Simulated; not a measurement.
# Co2Si2Gd, revPBE: a self-consistent calculation at fixed positions

Program: an electronic-structure code (development build), plane waves with its own PAW datasets. The cell is a known structure type with other elements put in, at an estimated volume. It was generated, and needn't be a real material.

## Input

Lengths are in Å, energies in eV and positions fractional. Keys for the starting density, mixing and convergence are left out.

```yaml
crystal:
  lattice:
    - [0.0, 3.98495028, 0.0]
    - [3.98495028, 0.0, 0.0]
    - [1.99247514, 1.99247514, -4.92025444]
  atoms:
    - { symbol: Co, position: [0.75, 0.25, 0.5] }
    - { symbol: Co, position: [0.25, 0.75, 0.5] }
    - { symbol: Si, position: [0.375, 0.375, 0.25] }
    - { symbol: Si, position: [0.625, 0.625, 0.75] }
    - { symbol: Gd, position: [0.0, 0.0, 0.0] }
kpoints:
  mp_grid: { grid: [5, 5, 4], shift: [0.5, 0.5, 0.5] }
magnetization:
  spin_polarized: false
scf:
  occupations: { method: fermi_dirac }
  lower_state_search: "off"
hamiltonian:
  pseudopotentials: { kind: paw }
  xc: revpbe
basis:
  ecutwfc: 420
```

## Result

- Free energy: -20871.9398 eV per cell, -4174.3880 eV per atom (its zero depends on the PAW datasets)
- Energy extrapolated to zero smearing: -20871.4867 eV per cell
- Valence electrons: 60
- k-points at the start of the run: 30
- Spin: not polarised

Electrons near each atom are the smooth valence density's integral over a sphere (radii in Å: Co 1.39, Si 1.40, Gd 1.40). The spheres may overlap, only waves up to 11 Å⁻¹ are summed, and the values aren't ionic charges.

| Atom | Electrons |
|---|---|
| Co 1 | 16.87 |
| Co 2 | 16.87 |
| Si 3 | 3.69 |
| Si 4 | 3.69 |
| Gd 5 | 15.87 |

Long-wave Fourier components of the smooth valence density, as its integral over the cell times exp(-iG·r), in electrons:

| h k l | d, Å | Re | Im |
|---|---|---|---|
| 0 0 1 | 4.920 | -15.9 | 0.00 |
| 0 1 0 | 3.694 | 9.84 | 0.00 |
| 0 1 1 | 3.694 | 9.84 | 0.00 |
| 1 0 0 | 3.694 | 9.84 | 0.00 |
| 1 0 1 | 3.694 | 9.84 | 0.00 |
| 1 1 1 | 2.818 | -12.7 | 0.00 |
| 1 -1 0 | 2.818 | -12.7 | 0.00 |
| 0 1 2 | 2.533 | 9.74 | 0.00 |
| 0 1 -1 | 2.533 | 9.74 | 0.00 |
| 1 0 2 | 2.533 | 9.74 | 0.00 |
| 1 0 -1 | 2.533 | 9.74 | 0.00 |
| 0 0 2 | 2.460 | 29.9 | 0.00 |
| 1 1 0 | 2.445 | 30.8 | 0.00 |
| 1 1 2 | 2.445 | 30.8 | 0.00 |

This state isn't known to be the ground state.
